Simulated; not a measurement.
# Sn2Co2S2, a composed functional: a self-consistent calculation at fixed positions

Program: an electronic-structure code (development build), plane waves with its own PAW datasets. The cell is a known structure type with other elements put in, at an estimated volume. It was generated, and needn't be a real material.

## Input

Lengths are in Å, energies in eV and positions fractional. Keys for the starting density, mixing and convergence are left out.

```yaml
crystal:
  lattice:
    - [3.63564372, 0.0, 0.0]
    - [0.0, 3.63564372, 0.0]
    - [0.0, 0.0, 8.0568287]
  atoms:
    - { symbol: Sn, position: [0.0, 0.0, 0.0] }
    - { symbol: Sn, position: [0.5, 0.5, 0.0] }
    - { symbol: Co, position: [0.0, 0.5, 0.277] }
    - { symbol: Co, position: [0.5, 0.0, 0.723] }
    - { symbol: S, position: [0.0, 0.5, 0.622] }
    - { symbol: S, position: [0.5, 0.0, 0.378] }
kpoints:
  mp_grid: { grid: [5, 5, 3], shift: [0.5, 0.5, 0.5] }
magnetization:
  spin_polarized: false
scf:
  occupations: { method: fermi_dirac }
  lower_state_search: "off"
hamiltonian:
  pseudopotentials: { kind: paw }
  xc: { exchange: r2scan, correlation: pbesol }
basis:
  ecutwfc: 500
```

## Result

- Free energy: -24178.6040 eV per cell, -4029.7673 eV per atom (its zero depends on the PAW datasets)
- Energy extrapolated to zero smearing: -24178.4985 eV per cell
- Valence electrons: 74
- k-points at the start of the run: 12
- Spin: not polarised

Electrons near each atom are the smooth valence density's integral over a sphere (radii in Å: Sn 1.40, Co 1.39, S 1.32). The spheres may overlap, only waves up to 11 Å⁻¹ are summed, and the values aren't ionic charges.

| Atom | Electrons |
|---|---|
| Sn 1 | 12.71 |
| Sn 2 | 12.71 |
| Co 3 | 16.17 |
| Co 4 | 16.17 |
| S 5 | 5.11 |
| S 6 | 5.11 |

Long-wave Fourier components of the smooth valence density, as its integral over the cell times exp(-iG·r), in electrons:

| h k l | d, Å | Re | Im |
|---|---|---|---|
| 0 0 1 | 8.057 | 12.3 | 0.00 |
| 0 0 2 | 4.028 | -6.39 | 0.00 |
| 0 1 1 | 3.314 | 0.00 | 21.8 |
| 0 1 -1 | 3.314 | 0.00 | -21.8 |
| 1 0 1 | 3.314 | 0.00 | -21.8 |
| 1 0 -1 | 3.314 | 0.00 | 21.8 |
| 0 1 2 | 2.699 | 0.00 | -3.58 |
| 0 1 -2 | 2.699 | 0.00 | 3.58 |
| 1 0 2 | 2.699 | 0.00 | 3.58 |
| 1 0 -2 | 2.699 | 0.00 | -3.58 |
| 0 0 3 | 2.686 | 29.0 | 0.00 |
| 1 1 0 | 2.571 | -12.8 | 0.00 |
| 1 -1 0 | 2.571 | -12.8 | 0.00 |
| 1 1 1 | 2.449 | 19.4 | 0.00 |

This state isn't known to be the ground state.
